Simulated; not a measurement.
# Sr2F2Zn2P2, PBE: a self-consistent calculation at fixed positions

Program: an electronic-structure code (development build), plane waves with its own PAW datasets. The cell is disordered. It was generated, and needn't be a real material.

## Input

Lengths are in Å, energies in eV and positions fractional. Keys for the starting density, mixing and convergence are left out.

```yaml
crystal:
  lattice:
    - [5.254264, -0.145996, -0.367886]
    - [-0.738291, 5.901483, 0.661045]
    - [0.224128, -0.486282, 5.31105]
  atoms:
    - { symbol: Sr, position: [0.025021, 0.080438, 0.270588] }
    - { symbol: Sr, position: [0.847305, 0.413394, 0.765297] }
    - { symbol: F, position: [0.951597, 0.86543, 0.712539] }
    - { symbol: F, position: [0.33792, 0.310077, 0.690815] }
    - { symbol: Zn, position: [0.559936, 0.372093, 0.259991] }
    - { symbol: Zn, position: [0.056868, 0.591273, 0.267826] }
    - { symbol: P, position: [0.320061, 0.864728, 0.883591] }
    - { symbol: P, position: [0.49557, 0.816013, 0.321725] }
kpoints:
  mp_grid: { grid: [4, 3, 4], shift: [0.0, 0.5, 0.5] }
magnetization:
  spin_polarized: false
scf:
  occupations: { method: gaussian, width: 0.0629 }
  lower_state_search: "off"
hamiltonian:
  pseudopotentials: { kind: paw }
  xc: pbe
basis:
  ecutwfc: 420
```

## Result

- Free energy: -16855.4938 eV per cell, -2106.9367 eV per atom (its zero depends on the PAW datasets)
- Energy extrapolated to zero smearing: -16855.4887 eV per cell
- Valence electrons: 68
- k-points at the start of the run: 24
- Spin: not polarised

Electrons near each atom are the smooth valence density's integral over a sphere (radii in Å: Sr 1.40, F 0.96, Zn 1.40, P 1.39). The spheres may overlap, only waves up to 11 Å⁻¹ are summed, and the values aren't ionic charges.

| Atom | Electrons |
|---|---|
| Sr 1 | 8.12 |
| Sr 2 | 8.01 |
| F 3 | 6.65 |
| F 4 | 6.63 |
| Zn 5 | 11.08 |
| Zn 6 | 11.25 |
| P 7 | 4.13 |
| P 8 | 4.27 |

Long-wave Fourier components of the smooth valence density, as its integral over the cell times exp(-iG·r), in electrons:

| h k l | d, Å | Re | Im |
|---|---|---|---|
| 0 1 0 | 5.909 | -10.3 | -4.39 |
| 0 0 1 | 5.336 | -4.88 | -9.46 |
| 1 0 0 | 5.202 | 8.94 | -2.03 |
| 1 -1 0 | 4.251 | 1.58 | -14.0 |
| 0 1 1 | 3.982 | 1.07 | 7.63 |
| 0 1 -1 | 3.938 | 0.64 | -4.87 |
| 1 0 -1 | 3.768 | 0.00 | -1.33 |
| 1 0 1 | 3.683 | -1.45 | 2.09 |
| 1 1 0 | 3.631 | 5.62 | 7.97 |
| 1 -1 -1 | 3.369 | -4.46 | -5.45 |
| 1 -1 1 | 3.282 | -5.06 | 5.48 |
| 1 1 -1 | 3.015 | -1.36 | 2.22 |
| 1 1 1 | 2.989 | 3.41 | -10.7 |
| 0 2 0 | 2.954 | 1.81 | 13.0 |

This state isn't known to be the ground state.
